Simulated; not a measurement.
# Cs2Gd2Mn2Se6, PBE: a self-consistent calculation at fixed positions

Program: an electronic-structure code (development build), plane waves with its own PAW datasets. The cell matches entry 4327364 of the Crystallography Open Database, at 0.978 times its volume per atom.

## Input

Lengths are in Å, energies in eV and positions fractional. Keys for the starting density, mixing and convergence are left out.

```yaml
crystal:
  lattice:
    - [4.204676, 0.0, 0.0]
    - [2.102338, -7.823149, 0.0]
    - [0.0, 0.0, -11.056943]
  atoms:
    - { symbol: Cs, position: [0.73992, 0.52016, 0.75] }
    - { symbol: Cs, position: [0.26008, 0.47984, 0.25] }
    - { symbol: Gd, position: [0.0, 0.0, 0.0] }
    - { symbol: Gd, position: [0.0, 0.0, 0.5] }
    - { symbol: Mn, position: [0.45994, 0.08012, 0.75] }
    - { symbol: Mn, position: [0.54006, 0.91988, 0.25] }
    - { symbol: Se, position: [0.38003, 0.23994, 0.94435] }
    - { symbol: Se, position: [0.61997, 0.76006, 0.44435] }
    - { symbol: Se, position: [0.61997, 0.76006, 0.05565] }
    - { symbol: Se, position: [0.38003, 0.23994, 0.55565] }
    - { symbol: Se, position: [0.0541, 0.8918, 0.75] }
    - { symbol: Se, position: [0.9459, 0.1082, 0.25] }
kpoints:
  mp_grid: { grid: [5, 3, 2], shift: [0.5, 0.5, 0.0] }
magnetization:
  spin_polarized: false
scf:
  occupations: { method: fermi_dirac }
  lower_state_search: "off"
hamiltonian:
  pseudopotentials: { kind: paw }
  xc: pbe
basis:
  ecutwfc: 420
```

## Result

- Free energy: -70616.3153 eV per cell, -5884.6929 eV per atom (its zero depends on the PAW datasets)
- Energy extrapolated to zero smearing: -70615.3541 eV per cell
- Valence electrons: 180
- k-points at the start of the run: 16
- Spin: not polarised

Electrons near each atom are the smooth valence density's integral over a sphere (radii in Å: Cs 1.40, Gd 1.40, Mn 1.40, Se 1.40). The spheres may overlap, only waves up to 11 Å⁻¹ are summed, and the values aren't ionic charges.

| Atom | Electrons |
|---|---|
| Cs 1 | 6.71 |
| Cs 2 | 6.71 |
| Gd 3 | 15.84 |
| Gd 4 | 15.84 |
| Mn 5 | 14.30 |
| Mn 6 | 14.30 |
| Se 7 | 15.04 |
| Se 8 | 15.04 |
| Se 9 | 15.04 |
| Se 10 | 15.04 |
| Se 11 | 15.06 |
| Se 12 | 15.06 |

Long-wave Fourier components of the smooth valence density, as its integral over the cell times exp(-iG·r), in electrons:

| h k l | d, Å | Re | Im |
|---|---|---|---|
| 0 1 0 | 7.823 | 69.7 | 0.00 |
| 0 1 1 | 6.386 | 13.1 | 0.00 |
| 0 1 -1 | 6.386 | -13.1 | 0.00 |
| 0 0 2 | 5.529 | 6.00 | 0.00 |
| 0 1 2 | 4.515 | -2.16 | 0.00 |
| 0 1 -2 | 4.515 | -2.16 | 0.00 |
| 1 0 0 | 4.061 | -11.3 | 0.00 |
| 1 1 0 | 4.061 | -11.3 | 0.00 |
| 0 2 0 | 3.912 | 2.02 | 0.00 |
| 1 0 1 | 3.812 | 17.0 | 0.00 |
| 1 0 -1 | 3.812 | -17.0 | 0.00 |
| 1 1 1 | 3.812 | -17.0 | 0.00 |
| 1 1 -1 | 3.812 | 17.0 | 0.00 |
| 0 2 1 | 3.688 | -0.30 | 0.00 |

This state isn't known to be the ground state.
